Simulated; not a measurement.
# Sm2O4Cu2, a composed functional: a self-consistent calculation at fixed positions

Program: an electronic-structure code (development build), plane waves with its own PAW datasets. The cell is a known structure type with other elements put in, then strained and with its atoms displaced. It was generated, and needn't be a real material.

## Input

Lengths are in Å, energies in eV and positions fractional. Keys for the starting density, mixing and convergence are left out.

```yaml
crystal:
  lattice:
    - [1.794293, 3.062635, 0.096905]
    - [-1.777906, 3.053173, 0.055957]
    - [0.131951, 0.28439, 11.18222]
  atoms:
    - { symbol: Sm, position: [0.001284, 0.007603, 0.998983] }
    - { symbol: Sm, position: [0.011715, 0.990046, 0.499543] }
    - { symbol: O, position: [0.329484, 0.33779, 0.092347] }
    - { symbol: O, position: [0.666704, 0.666489, 0.590042] }
    - { symbol: O, position: [0.330517, 0.329076, 0.407621] }
    - { symbol: O, position: [0.665792, 0.676695, 0.908937] }
    - { symbol: Cu, position: [0.339327, 0.327848, 0.248111] }
    - { symbol: Cu, position: [0.664138, 0.654228, 0.750047] }
kpoints:
  mp_grid: { grid: [6, 6, 2], shift: [0.0, 0.0, 0.0] }
magnetization:
  spin_polarized: false
scf:
  occupations: { method: fermi_dirac, width: 0.072 }
  lower_state_search: standard
hamiltonian:
  pseudopotentials: { kind: paw }
  xc: { exchange: r2scan, correlation: pbe }
basis:
  ecutwfc: 500
```

## Result

- Free energy: -32048.3237 eV per cell, -4006.0405 eV per atom (its zero depends on the PAW datasets)
- Energy extrapolated to zero smearing: -32048.1708 eV per cell
- Valence electrons: 94
- k-points at the start of the run: 40
- Spin: not polarised

Electrons near each atom are the smooth valence density's integral over a sphere (radii in Å: Sm 1.40, O 0.95, Cu 1.40). The spheres may overlap, only waves up to 11 Å⁻¹ are summed, and the values aren't ionic charges.

| Atom | Electrons |
|---|---|
| Sm 1 | 13.84 |
| Sm 2 | 13.86 |
| O 3 | 5.84 |
| O 4 | 5.82 |
| O 5 | 5.82 |
| O 6 | 5.83 |
| Cu 7 | 19.35 |
| Cu 8 | 19.22 |

Long-wave Fourier components of the smooth valence density, as its integral over the cell times exp(-iG·r), in electrons:

| h k l | d, Å | Re | Im |
|---|---|---|---|
| 0 0 1 | 11.169 | 0.20 | -0.07 |
| 0 0 2 | 5.585 | 0.25 | -0.13 |
| 0 0 3 | 3.723 | -0.68 | 0.15 |
| 1 0 0 | 3.089 | -6.76 | -0.66 |
| 0 1 0 | 3.077 | -6.53 | -0.58 |
| 1 1 0 | 3.055 | -5.40 | -1.16 |
| 1 0 1 | 3.013 | -33.5 | 0.63 |
| 1 1 1 | 2.985 | 34.1 | 1.20 |
| 0 1 1 | 2.971 | -33.3 | -2.07 |
| 0 1 -1 | 2.963 | 33.2 | 0.29 |
| 1 0 -1 | 2.943 | 33.0 | 0.14 |
| 1 1 -1 | 2.910 | -33.8 | -1.21 |
| 0 0 4 | 2.792 | 33.0 | 0.88 |
| 1 0 2 | 2.757 | 26.7 | -0.43 |

This state isn't known to be the ground state.
